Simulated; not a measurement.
# O4Tl2Zn2Au2Sb4, a composed functional: a self-consistent calculation at fixed positions

Program: an electronic-structure code (development build), plane waves with its own PAW datasets. The cell is a stack of two films. It was generated, and needn't be a real material.

## Input

Lengths are in Å, energies in eV and positions fractional. Keys for the starting density, mixing and convergence are left out.

```yaml
crystal:
  lattice:
    - [4.95626, -0.000666, 0.001509]
    - [2.477551, 4.292963, 0.001198]
    - [0.003847, 0.001305, 12.634956]
  atoms:
    - { symbol: O, position: [0.596954, 0.593246, 0.111834] }
    - { symbol: O, position: [0.126188, 0.576926, 0.101662] }
    - { symbol: O, position: [0.577211, 0.075848, 0.10779] }
    - { symbol: O, position: [0.410929, 0.422704, 0.31314] }
    - { symbol: Tl, position: [0.114788, 0.070283, 0.243551] }
    - { symbol: Tl, position: [0.772602, 0.778537, 0.362401] }
    - { symbol: Zn, position: [0.462172, 0.426808, 0.173696] }
    - { symbol: Zn, position: [0.802384, 0.721703, 0.043766] }
    - { symbol: Au, position: [0.853981, 0.809953, 0.564384] }
    - { symbol: Au, position: [0.215345, 0.091955, 0.824197] }
    - { symbol: Sb, position: [0.204356, 0.104848, 0.648793] }
    - { symbol: Sb, position: [0.548083, 0.47991, 0.89407] }
    - { symbol: Sb, position: [0.547562, 0.471106, 0.508912] }
    - { symbol: Sb, position: [0.831204, 0.854623, 0.769292] }
kpoints:
  mp_grid: { grid: [4, 4, 2], shift: [0.0, 0.0, 0.5] }
magnetization:
  spin_polarized: false
scf:
  occupations: { method: fermi_dirac }
  lower_state_search: "off"
hamiltonian:
  pseudopotentials: { kind: paw }
  xc:
    exchange: { pbe: { weight: 1.0, kappa: 1.085, mu: 0.2461 } }
    correlation: lyp
basis:
  ecutwfc: 420
```

## Result

- Free energy: -84307.9512 eV per cell, -6021.9965 eV per atom (its zero depends on the PAW datasets)
- Energy extrapolated to zero smearing: -84307.8256 eV per cell
- Valence electrons: 172
- k-points at the start of the run: 16
- Spin: not polarised

Electrons near each atom are the smooth valence density's integral over a sphere (radii in Å: O 0.95, Tl 1.40, Zn 1.40, Au 1.40, Sb 1.40). The spheres may overlap, only waves up to 11 Å⁻¹ are summed, and the values aren't ionic charges.

| Atom | Electrons |
|---|---|
| O 1 | 6.00 |
| O 2 | 5.91 |
| O 3 | 5.73 |
| O 4 | 5.60 |
| Tl 5 | 11.20 |
| Tl 6 | 11.35 |
| Zn 7 | 14.71 |
| Zn 8 | 13.85 |
| Au 9 | 18.05 |
| Au 10 | 18.24 |
| Sb 11 | 13.46 |
| Sb 12 | 12.99 |
| Sb 13 | 13.00 |
| Sb 14 | 13.21 |

Long-wave Fourier components of the smooth valence density, as its integral over the cell times exp(-iG·r), in electrons:

| h k l | d, Å | Re | Im |
|---|---|---|---|
| 0 0 1 | 12.635 | 2.16 | 7.34 |
| 0 0 2 | 6.317 | -8.69 | -14.0 |
| 0 1 0 | 4.293 | 1.89 | 15.2 |
| 1 0 0 | 4.293 | -8.35 | 11.9 |
| 1 1 0 | 4.292 | -6.49 | 6.76 |
| 0 0 3 | 4.212 | -26.8 | 2.75 |
| 1 0 1 | 4.065 | -4.83 | 8.10 |
| 0 1 1 | 4.065 | -8.73 | 19.3 |
| 0 1 -1 | 4.065 | -10.2 | -30.4 |
| 1 1 1 | 4.065 | 14.0 | -16.1 |
| 1 0 -1 | 4.064 | -14.5 | -20.5 |
| 1 1 -1 | 4.063 | -12.3 | 3.12 |
| 1 0 2 | 3.551 | -7.73 | 22.3 |
| 0 1 2 | 3.551 | -20.3 | 19.0 |

This state isn't known to be the ground state.
